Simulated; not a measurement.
# Au2SrSi2, a composed functional: a self-consistent calculation at fixed positions

Program: an electronic-structure code (development build), plane waves with its own PAW datasets. The cell is strained, with displaced atoms. It was generated, and needn't be a real material.

## Input

Lengths are in Å, energies in eV and positions fractional. Keys for the starting density, mixing and convergence are left out.

```yaml
crystal:
  lattice:
    - [0.068386, 4.606677, -0.095827]
    - [4.387414, 0.068386, 0.013001]
    - [2.212817, 2.448709, -5.101135]
  atoms:
    - { symbol: Au, position: [0.742094, 0.264444, 0.501651] }
    - { symbol: Au, position: [0.256682, 0.749175, 0.493402] }
    - { symbol: Sr, position: [0.978211, 0.97104, 0.014549] }
    - { symbol: Si, position: [0.370109, 0.366501, 0.263697] }
    - { symbol: Si, position: [0.637964, 0.640905, 0.703334] }
kpoints:
  mp_grid: { grid: [3, 3, 2], shift: [0, 0, 0] }
magnetization:
  spin_polarized: false
scf:
  occupations: { method: fermi_dirac }
hamiltonian:
  pseudopotentials: { kind: paw }
  xc:
    exchange: pbe
    correlation: pbe
    exx: { coeff: 0.316, omega: 0.283 }
basis:
  ecutwfc: 420
```

## Result

The hybrid ran on the mesh above. Its free energy and density were then corrected to a 5×5×4 mesh, by adding the change that a PBE run showed between the two meshes.

- Free energy: -31127.9801 eV per cell, -6225.5960 eV per atom (its zero depends on the PAW datasets)
- Valence electrons: 56
- k-points at the start of the run: 10
- Spin: not polarised

Electrons near each atom are the smooth valence density's integral over a sphere (radii in Å: Au 1.40, Sr 1.40, Si 1.40). The spheres may overlap, only waves up to 11 Å⁻¹ are summed, and the values aren't ionic charges.

| Atom | Electrons |
|---|---|
| Au 1 | 18.12 |
| Au 2 | 18.10 |
| Sr 3 | 8.04 |
| Si 4 | 3.36 |
| Si 5 | 3.51 |

Long-wave Fourier components of the smooth valence density, as its integral over the cell times exp(-iG·r), in electrons:

| h k l | d, Å | Re | Im |
|---|---|---|---|
| 0 0 1 | 5.056 | -25.4 | -1.25 |
| 1 0 1 | 4.258 | 4.44 | 0.10 |
| 1 0 0 | 4.122 | 2.16 | 0.93 |
| 0 1 0 | 4.034 | 2.15 | 1.25 |
| 0 1 1 | 4.014 | 5.84 | 0.31 |
| 1 1 1 | 3.225 | -17.5 | 1.87 |
| 1 -1 0 | 3.127 | -17.1 | -1.37 |
| 1 0 2 | 2.777 | 5.69 | 0.07 |
| 1 1 2 | 2.750 | 25.3 | 0.30 |
| 1 -1 1 | 2.701 | 24.7 | 0.75 |
| 1 1 0 | 2.688 | 24.6 | 0.41 |
| 0 1 -1 | 2.682 | 5.44 | 0.89 |
| 1 0 -1 | 2.665 | 6.43 | 0.72 |
| 0 1 2 | 2.664 | 2.96 | 0.24 |

This state isn't known to be the ground state.
